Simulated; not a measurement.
# Ti2N2Br2, PBE: a self-consistent calculation at fixed positions

Program: an electronic-structure code (development build), plane waves with its own PAW datasets. The cell is strained, with displaced atoms. It was generated, and needn't be a real material.

## Input

Lengths are in Å, energies in eV and positions fractional. Keys for the starting density, mixing and convergence are left out.

```yaml
crystal:
  lattice:
    - [3.982421, -0.015207, 0.009653]
    - [-0.012968, 3.483575, 0.008984]
    - [0.02048, 0.022351, 8.624484]
  atoms:
    - { symbol: Ti, position: [0.019747, 0.512218, 0.0828] }
    - { symbol: Ti, position: [0.525787, 0.047614, 0.93356] }
    - { symbol: "N", position: [0.980837, 0.958782, 0.970185] }
    - { symbol: "N", position: [0.487217, 0.514895, 0.061353] }
    - { symbol: Br, position: [0.992654, 0.022594, 0.335423] }
    - { symbol: Br, position: [0.492717, 0.4954, 0.662585] }
kpoints:
  mp_grid: { grid: [5, 5, 2], shift: [0.5, 0.0, 0.5] }
magnetization:
  spin_polarized: false
scf:
  occupations: { method: fermi_dirac }
  lower_state_search: "off"
hamiltonian:
  pseudopotentials: { kind: paw }
  xc: pbe
basis:
  ecutwfc: 420
```

## Result

- Free energy: -11340.8781 eV per cell, -1890.1463 eV per atom (its zero depends on the PAW datasets)
- Energy extrapolated to zero smearing: -11340.8741 eV per cell
- Valence electrons: 48
- k-points at the start of the run: 25
- Spin: not polarised

Electrons near each atom are the smooth valence density's integral over a sphere (radii in Å: Ti 1.40, N 1.02, Br 1.40). The spheres may overlap, only waves up to 11 Å⁻¹ are summed, and the values aren't ionic charges.

| Atom | Electrons |
|---|---|
| Ti 1 | 11.70 |
| Ti 2 | 11.39 |
| N 3 | 5.04 |
| N 4 | 4.98 |
| Br 5 | 6.01 |
| Br 6 | 5.97 |

Long-wave Fourier components of the smooth valence density, as the integral over the cell of the density times exp(-iG·r), in electrons:

| h k l | d, Å | Re | Im |
|---|---|---|---|
| 0 0 1 | 8.624 | 22.2 | -1.97 |
| 0 0 2 | 4.312 | 13.2 | -2.58 |
| 1 0 0 | 3.982 | 0.05 | 0.49 |
| 1 0 1 | 3.622 | -1.03 | -11.0 |
| 1 0 -1 | 3.609 | 0.87 | 12.0 |
| 0 1 0 | 3.483 | -0.48 | -1.03 |
| 0 1 1 | 3.236 | 1.00 | 3.10 |
| 0 1 -1 | 3.224 | -0.63 | -3.15 |
| 1 0 2 | 2.933 | -2.66 | -2.43 |
| 1 0 -2 | 2.919 | 1.68 | 3.48 |
| 0 0 3 | 2.875 | 11.9 | -1.57 |
| 0 1 2 | 2.717 | 3.45 | 17.8 |
| 0 1 -2 | 2.703 | -0.53 | -17.5 |
| 1 -1 0 | 2.632 | -2.50 | -0.04 |

This state isn't known to be the ground state.
